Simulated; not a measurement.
# RuNaO2, r2SCAN: a self-consistent calculation at fixed positions

Program: an electronic-structure code (development build), plane waves with its own PAW datasets. The cell matches entry 4343904 of the Crystallography Open Database, at 1.000 times its volume per atom.

## Input

Lengths are in Å, energies in eV and positions fractional. Keys for the starting density, mixing and convergence are left out.

```yaml
crystal:
  lattice:
    - [1.5091842, 0.87133088, 5.49757243]
    - [-1.5091842, 0.87133088, 5.49757243]
    - [0.0, -1.74265175, 5.49757243]
  atoms:
    - { symbol: Ru, position: [0.5, 0.5, 0.5] }
    - { symbol: Na, position: [0.0, 0.0, 0.0] }
    - { symbol: O, position: [0.235, 0.235, 0.235] }
    - { symbol: O, position: [0.765, 0.765, 0.765] }
kpoints:
  mp_grid: { grid: [7, 7, 7], shift: [0.5, 0.5, 0.5] }
magnetization:
  spin_polarized: false
scf:
  occupations: { method: fermi_dirac }
  lower_state_search: "off"
hamiltonian:
  pseudopotentials: { kind: paw }
  xc: r2scan
basis:
  ecutwfc: 500
```

## Result

- Free energy: -8516.3306 eV per cell, -2129.0827 eV per atom (its zero depends on the PAW datasets)
- Energy extrapolated to zero smearing: -8516.2558 eV per cell
- Valence electrons: 37
- k-points at the start of the run: 44
- Spin: not polarised

Electrons near each atom are the smooth valence density's integral over a sphere (radii in Å: Ru 1.40, Na 1.40, O 0.95). The spheres may overlap, only waves up to 11 Å⁻¹ are summed, and the values aren't ionic charges.

| Atom | Electrons |
|---|---|
| Ru 1 | 15.45 |
| Na 2 | 8.48 |
| O 3 | 5.74 |
| O 4 | 5.74 |

Long-wave Fourier components of the smooth valence density, as its integral over the cell times exp(-iG·r), in electrons:

| h k l | d, Å | Re | Im |
|---|---|---|---|
| 1 1 1 | 5.498 | -8.57 | 0.00 |
| 2 2 2 | 2.749 | 8.00 | 0.00 |
| 0 0 1 | 2.582 | -1.29 | 0.00 |
| 0 1 0 | 2.582 | -1.29 | 0.00 |
| 1 0 0 | 2.582 | -1.29 | 0.00 |
| 1 1 0 | 2.492 | 6.43 | 0.00 |
| 0 1 1 | 2.492 | 6.43 | 0.00 |
| 1 0 1 | 2.492 | 6.43 | 0.00 |
| 1 1 2 | 2.208 | 18.9 | 0.00 |
| 1 2 1 | 2.208 | 18.9 | 0.00 |
| 2 1 1 | 2.208 | 18.9 | 0.00 |
| 1 2 2 | 2.049 | 2.11 | 0.00 |
| 2 1 2 | 2.049 | 2.11 | 0.00 |
| 2 2 1 | 2.049 | 2.11 | 0.00 |

This state isn't known to be the ground state.
